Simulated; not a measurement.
# Ge3B3WSi2, LDA: a self-consistent calculation at fixed positions

Program: an electronic-structure code (development build), plane waves with its own PAW datasets. The cell is a stack of two films. It was generated, and needn't be a real material.

## Input

Lengths are in Å, energies in eV and positions fractional. Keys for the starting density, mixing and convergence are left out.

```yaml
crystal:
  lattice:
    - [2.799954, 0.064603, 0.053458]
    - [-0.089104, -3.792667, 0.056543]
    - [0.223344, -0.171276, 11.002644]
  atoms:
    - { symbol: Ge, position: [0.431051, 0.659964, 0.059813] }
    - { symbol: Ge, position: [0.431935, 0.637533, 0.264274] }
    - { symbol: Ge, position: [0.454265, 0.685428, 0.46174] }
    - { symbol: B, position: [0.416121, 0.181538, 0.104147] }
    - { symbol: B, position: [0.452148, 0.157596, 0.310978] }
    - { symbol: B, position: [0.471849, 0.125939, 0.503452] }
    - { symbol: W, position: [0.271061, 0.343546, 0.906305] }
    - { symbol: Si, position: [0.166376, 0.34031, 0.675274] }
    - { symbol: Si, position: [0.719686, 0.834897, 0.784841] }
kpoints:
  mp_grid: { grid: [6, 5, 2], shift: [0.5, 0.0, 0.5] }
magnetization:
  spin_polarized: false
scf:
  occupations: { method: fermi_dirac }
  lower_state_search: "off"
hamiltonian:
  pseudopotentials: { kind: paw }
  xc: lda
basis:
  ecutwfc: 420
```

## Result

- Free energy: -24431.1099 eV per cell, -2714.5678 eV per atom (its zero depends on the PAW datasets)
- Energy extrapolated to zero smearing: -24431.0298 eV per cell
- Valence electrons: 73
- k-points at the start of the run: 30
- Spin: not polarised

Electrons near each atom are the smooth valence density's integral over a sphere (radii in Å: Ge 1.40, B 1.15, W 1.40, Si 1.40). The spheres may overlap, only waves up to 11 Å⁻¹ are summed, and the values aren't ionic charges.

| Atom | Electrons |
|---|---|
| Ge 1 | 14.17 |
| Ge 2 | 13.89 |
| Ge 3 | 13.77 |
| B 4 | 2.92 |
| B 5 | 2.85 |
| B 6 | 3.02 |
| W 7 | 12.95 |
| Si 8 | 3.48 |
| Si 9 | 3.59 |

Long-wave Fourier components of the smooth valence density, as its integral over the cell times exp(-iG·r), in electrons:

| h k l | d, Å | Re | Im |
|---|---|---|---|
| 0 0 1 | 10.992 | 6.77 | -11.8 |
| 0 0 2 | 5.496 | 9.33 | 8.22 |
| 0 1 0 | 3.788 | -19.3 | 15.3 |
| 0 0 3 | 3.664 | -2.53 | 0.02 |
| 0 1 1 | 3.617 | 10.1 | -0.55 |
| 0 1 -1 | 3.547 | -20.4 | -12.4 |
| 0 1 2 | 3.167 | 2.18 | 0.78 |
| 0 1 -2 | 3.074 | -6.51 | 6.17 |
| 1 0 0 | 2.796 | -29.9 | -18.2 |
| 0 0 4 | 2.748 | 10.3 | -1.93 |
| 1 0 1 | 2.736 | -1.77 | 8.97 |
| 1 0 -1 | 2.684 | 4.29 | -20.3 |
| 0 1 3 | 2.677 | 9.40 | -3.53 |
| 0 1 -3 | 2.593 | -11.7 | 1.90 |

This state isn't known to be the ground state.
